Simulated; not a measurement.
# O4Rh2, PBE: a self-consistent calculation at fixed positions

Program: an electronic-structure code (development build), plane waves with its own PAW datasets. The cell is a slab in vacuum. It was generated, and needn't be a real material.

## Input

Lengths are in Å, energies in eV and positions fractional. Keys for the starting density, mixing and convergence are left out.

```yaml
crystal:
  lattice:
    - [4.530425, 0.0, 0.0]
    - [0.051294, 5.446488, 0.0]
    - [0.0, 0.0, 13.537357]
  atoms:
    - { symbol: O, position: [0.250526, 0.045607, 0.172099] }
    - { symbol: O, position: [0.134472, 0.533741, 0.177102] }
    - { symbol: O, position: [0.685772, 0.670637, 0.027587] }
    - { symbol: O, position: [0.853336, 0.101171, 0.043244] }
    - { symbol: Rh, position: [0.945901, 0.817289, 0.09098] }
    - { symbol: Rh, position: [0.507158, 0.349853, 0.086732] }
kpoints:
  mp_grid: { grid: [4, 4, 1], shift: [0.0, 0.0, 0.0] }
magnetization:
  spin_polarized: false
scf:
  occupations: { method: fermi_dirac }
  lower_state_search: "off"
hamiltonian:
  pseudopotentials: { kind: paw }
  xc: pbe
basis:
  ecutwfc: 420
```

## Result

- Free energy: -15062.8629 eV per cell, -2510.4772 eV per atom (its zero depends on the PAW datasets)
- Energy extrapolated to zero smearing: -15062.7028 eV per cell
- Valence electrons: 58
- k-points at the start of the run: 10
- Spin: not polarised

Electrons near each atom are the smooth valence density's integral over a sphere (radii in Å: O 0.95, Rh 1.40). The spheres may overlap, only waves up to 11 Å⁻¹ are summed, and the values aren't ionic charges.

| Atom | Electrons |
|---|---|
| O 1 | 5.32 |
| O 2 | 5.33 |
| O 3 | 5.72 |
| O 4 | 5.63 |
| Rh 5 | 17.30 |
| Rh 6 | 15.70 |

Long-wave Fourier components of the smooth valence density, as its integral over the cell times exp(-iG·r), in electrons:

| h k l | d, Å | Re | Im |
|---|---|---|---|
| 0 0 1 | 13.537 | 44.8 | -30.7 |
| 0 0 2 | 6.769 | 16.7 | -41.2 |
| 0 1 0 | 5.447 | -0.85 | 2.56 |
| 0 1 1 | 5.053 | 0.14 | 2.96 |
| 0 1 -1 | 5.053 | -1.07 | 1.75 |
| 1 0 0 | 4.530 | 3.75 | 4.79 |
| 0 0 3 | 4.513 | -4.95 | -31.4 |
| 1 0 1 | 4.296 | -1.88 | 5.25 |
| 1 0 -1 | 4.296 | 5.17 | 12.0 |
| 0 1 2 | 4.243 | 1.19 | 2.36 |
| 0 1 -2 | 4.243 | -0.78 | 1.27 |
| 1 0 2 | 3.765 | -1.40 | 11.5 |
| 1 0 -2 | 3.765 | -2.88 | 17.5 |
| 1 1 0 | 3.499 | 6.18 | 18.0 |

This state isn't known to be the ground state.
